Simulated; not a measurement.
# LaRh2Si2, PBEsol: a self-consistent calculation at fixed positions

Program: an electronic-structure code (development build), plane waves with its own PAW datasets. The cell is a known structure type with other elements put in, then strained and with its atoms displaced. It was generated, and needn't be a real material.

## Input

Lengths are in Å, energies in eV and positions fractional. Keys for the starting density, mixing and convergence are left out.

```yaml
crystal:
  lattice:
    - [-0.016817, 4.357417, -0.014836]
    - [4.225492, -0.016817, -0.009541]
    - [2.115517, 2.187683, -4.956626]
  atoms:
    - { symbol: La, position: [0.016832, 0.998653, 0.967795] }
    - { symbol: Rh, position: [0.727995, 0.281634, 0.500196] }
    - { symbol: Rh, position: [0.279925, 0.737844, 0.510198] }
    - { symbol: Si, position: [0.322679, 0.37793, 0.266061] }
    - { symbol: Si, position: [0.659155, 0.565944, 0.776501] }
kpoints:
  mp_grid: { grid: [5, 5, 4], shift: [0.5, 0.0, 0.0] }
magnetization:
  spin_polarized: false
scf:
  occupations: { method: methfessel_paxton, width: 0.1396 }
  lower_state_search: "off"
hamiltonian:
  pseudopotentials: { kind: paw }
  xc: pbesol
basis:
  ecutwfc: 420
```

## Result

- Free energy: -20086.1145 eV per cell, -4017.2229 eV per atom (its zero depends on the PAW datasets)
- Energy extrapolated to zero smearing: -20086.1146 eV per cell
- Valence electrons: 53
- k-points at the start of the run: 51
- Spin: not polarised

Electrons near each atom are the smooth valence density's integral over a sphere (radii in Å: La 1.40, Rh 1.40, Si 1.40). The spheres may overlap, only waves up to 11 Å⁻¹ are summed, and the values aren't ionic charges.

| Atom | Electrons |
|---|---|
| La 1 | 8.25 |
| Rh 2 | 16.44 |
| Rh 3 | 16.38 |
| Si 4 | 3.65 |
| Si 5 | 3.66 |

Long-wave Fourier components of the smooth valence density, as its integral over the cell times exp(-iG·r), in electrons:

| h k l | d, Å | Re | Im |
|---|---|---|---|
| 0 0 1 | 4.944 | -21.1 | 2.38 |
| 1 0 1 | 3.998 | 7.50 | 0.56 |
| 1 0 0 | 3.977 | -0.19 | -0.63 |
| 0 1 1 | 3.892 | 6.21 | 0.86 |
| 0 1 0 | 3.879 | -0.82 | -0.28 |
| 1 -1 0 | 3.045 | -14.7 | -1.48 |
| 1 1 1 | 3.022 | -15.2 | 3.21 |
| 1 0 2 | 2.638 | -0.69 | 1.19 |
| 1 0 -1 | 2.620 | 6.46 | -0.70 |
| 0 1 2 | 2.605 | 2.35 | 1.32 |
| 1 -1 1 | 2.595 | 21.1 | 0.17 |
| 0 1 -1 | 2.593 | 6.65 | -0.45 |
| 1 -1 -1 | 2.591 | 20.1 | 0.33 |
| 1 1 2 | 2.587 | 21.3 | -1.93 |

This state isn't known to be the ground state.
